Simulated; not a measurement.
# Sb4Ag2Ce2, r2SCAN +U: a self-consistent calculation at fixed positions

Program: an electronic-structure code (development build), plane waves with its own PAW datasets. The cell is strained, with displaced atoms. It was generated, and needn't be a real material.

## Input

Lengths are in Å, energies in eV and positions fractional. Keys for the starting density, mixing and convergence are left out.

```yaml
crystal:
  lattice:
    - [4.315335, -0.003747, 0.001302]
    - [-0.003747, 4.304397, 0.00229]
    - [0.003198, 0.005627, 10.65881]
  atoms:
    - { symbol: Sb, position: [0.743902, 0.246974, 0.998155] }
    - { symbol: Sb, position: [0.24862, 0.752259, 0.997836] }
    - { symbol: Ag, position: [0.758274, 0.259099, 0.496046] }
    - { symbol: Ag, position: [0.271863, 0.774181, 0.499191] }
    - { symbol: Sb, position: [0.255824, 0.244416, 0.676176] }
    - { symbol: Sb, position: [0.772498, 0.736179, 0.324192] }
    - { symbol: Ce, position: [0.248311, 0.248493, 0.236612], spin: 1.0 }
    - { symbol: Ce, position: [0.7405, 0.742101, 0.75967], spin: -1.0 }
kpoints:
  mp_grid: { grid: [4, 4, 2], shift: [0.0, 0.0, 0.0] }
magnetization:
  spin_polarized: true
scf:
  occupations: { method: fermi_dirac }
hamiltonian:
  pseudopotentials: { kind: paw }
  xc: r2scan
  hubbard:
    projectors: all-electron-ortho-atomic
    sites: [{ species: Ce, l: f, u_eff: 6.52 }]
basis:
  ecutwfc: 500
```

## Result

- Free energy: -54389.0448 eV per cell, -6798.6306 eV per atom (its zero depends on the PAW datasets)
- Energy extrapolated to zero smearing: -54389.0300 eV per cell
- Valence electrons: 122
- k-points at the start of the run: 20
- Spin: collinear
- Total spin moment of the cell: about 0.0 μB

Electrons near each atom are the smooth valence density's integral over a sphere (radii in Å: Sb 1.40, Ag 1.40, Ce 1.40). The spheres may overlap, only waves up to 11 Å⁻¹ are summed, and the values aren't ionic charges. The spin moments are the program's own, from other spheres that don't overlap.

| Atom | Electrons | Spin moment, μB |
|---|---|---|
| Sb 1 | 13.16 | 0.00 |
| Sb 2 | 13.16 | 0.00 |
| Ag 3 | 18.14 | 0.00 |
| Ag 4 | 18.14 | 0.00 |
| Sb 5 | 13.30 | 0.01 |
| Sb 6 | 13.31 | -0.01 |
| Ce 7 | 9.32 | 1.01 |
| Ce 8 | 9.33 | -1.01 |

Long-wave Fourier components of the smooth valence density, as its integral over the cell times exp(-iG·r), in electrons:

| h k l | d, Å | Re | Im |
|---|---|---|---|
| 0 0 1 | 10.659 | -19.3 | -0.15 |
| 0 0 2 | 5.329 | 26.0 | 1.25 |
| 1 0 0 | 4.315 | -0.82 | 0.00 |
| 0 1 0 | 4.304 | 0.95 | -0.19 |
| 1 0 1 | 4.001 | 6.83 | -2.49 |
| 1 0 -1 | 3.999 | -6.00 | 1.98 |
| 0 1 1 | 3.993 | 5.03 | 0.79 |
| 0 1 -1 | 3.990 | -6.65 | -0.82 |
| 0 0 3 | 3.553 | 9.34 | -0.67 |
| 1 0 2 | 3.355 | -19.4 | 1.51 |
| 1 0 -2 | 3.353 | 15.8 | -1.22 |
| 0 1 2 | 3.350 | -14.5 | -1.10 |
| 0 1 -2 | 3.347 | 18.7 | 0.90 |
| 1 -1 0 | 3.050 | -16.6 | -3.28 |

This state isn't known to be the ground state. An open f shell has many self-consistent states, and a run often ends in a higher one.
